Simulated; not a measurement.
# V4Cl4O4, r2SCAN +U: a self-consistent calculation at fixed positions

Program: an electronic-structure code (development build), plane waves with its own PAW datasets. The cell matches entry 2106692 of the Crystallography Open Database, at 0.976 times its volume per atom.

## Input

Lengths are in Å, energies in eV and positions fractional. Keys for the starting density, mixing and convergence are left out.

```yaml
crystal:
  lattice:
    - [3.7497605, 3.27360044, 0.0]
    - [3.7497605, -3.27360044, 0.0]
    - [0.0, 0.0, 7.84672105]
  atoms:
    - { symbol: V, position: [0.25, 0.75, 0.1148] }
    - { symbol: V, position: [0.75, 0.25, 0.1148] }
    - { symbol: V, position: [0.25, 0.25, 0.8852] }
    - { symbol: V, position: [0.75, 0.75, 0.8852] }
    - { symbol: Cl, position: [0.0, 0.0, 0.3279] }
    - { symbol: Cl, position: [0.5, 0.5, 0.3279] }
    - { symbol: Cl, position: [0.0, 0.5, 0.6721] }
    - { symbol: Cl, position: [0.5, 0.0, 0.6721] }
    - { symbol: O, position: [0.0, 0.0, 0.9542] }
    - { symbol: O, position: [0.5, 0.5, 0.9542] }
    - { symbol: O, position: [0.0, 0.5, 0.0458] }
    - { symbol: O, position: [0.5, 0.0, 0.0458] }
kpoints:
  mp_grid: { grid: [4, 4, 3], shift: [0.0, 0.0, 0.0] }
magnetization:
  spin_polarized: true
scf:
  occupations: { method: fermi_dirac }
hamiltonian:
  pseudopotentials: { kind: paw }
  xc: r2scan
  hubbard:
    projectors: all-electron-ortho-atomic
    sites: [{ species: V, l: d, u: 5.29, j: 0.82 }]
basis:
  ecutwfc: 500
```

## Result

- Free energy: -18284.3835 eV per cell, -1523.6986 eV per atom (its zero depends on the PAW datasets)
- Energy extrapolated to zero smearing: -18284.3835 eV per cell
- Valence electrons: 104
- k-points at the start of the run: 26 (the crystal's symmetry wasn't imposed)
- Spin: collinear
- Total spin moment of the cell: about 0.0 μB

Electrons near each atom are the smooth valence density's integral over a sphere (radii in Å: V 1.40, Cl 1.28, O 0.95). The spheres may overlap, only waves up to 11 Å⁻¹ are summed, and the values aren't ionic charges. The spin moments are the program's own, from other spheres that don't overlap.

| Atom | Electrons | Spin moment, μB |
|---|---|---|
| V 1 | 12.59 | 1.50 |
| V 2 | 12.59 | -1.50 |
| V 3 | 12.59 | -1.50 |
| V 4 | 12.59 | 1.50 |
| Cl 5 | 6.34 | 0.00 |
| Cl 6 | 6.34 | 0.00 |
| Cl 7 | 6.34 | 0.00 |
| Cl 8 | 6.34 | 0.00 |
| O 9 | 5.88 | 0.00 |
| O 10 | 5.88 | 0.00 |
| O 11 | 5.88 | 0.00 |
| O 12 | 5.88 | 0.00 |

Long-wave Fourier components of the smooth valence density, as its integral over the cell times exp(-iG·r), in electrons:

| h k l | d, Å | Re | Im |
|---|---|---|---|
| 0 0 1 | 7.847 | 45.8 | 0.00 |
| 0 0 2 | 3.923 | 11.7 | 0.00 |
| 1 1 1 | 3.383 | 0.00 | -32.3 |
| 1 1 -1 | 3.383 | 0.00 | 32.3 |
| 1 -1 1 | 3.021 | 0.00 | 14.0 |
| 1 -1 -1 | 3.021 | 0.00 | -14.0 |
| 1 1 2 | 2.711 | 0.00 | -11.3 |
| 1 1 -2 | 2.711 | 0.00 | 11.3 |
| 0 0 3 | 2.616 | 5.34 | 0.00 |
| 1 -1 2 | 2.514 | 0.00 | 45.5 |
| 1 -1 -2 | 2.514 | 0.00 | -45.5 |
| 0 2 0 | 2.466 | -2.55 | 0.00 |
| 2 0 0 | 2.466 | -2.54 | 0.00 |
| 0 2 1 | 2.353 | -10.1 | 0.00 |

This state isn't known to be the ground state.
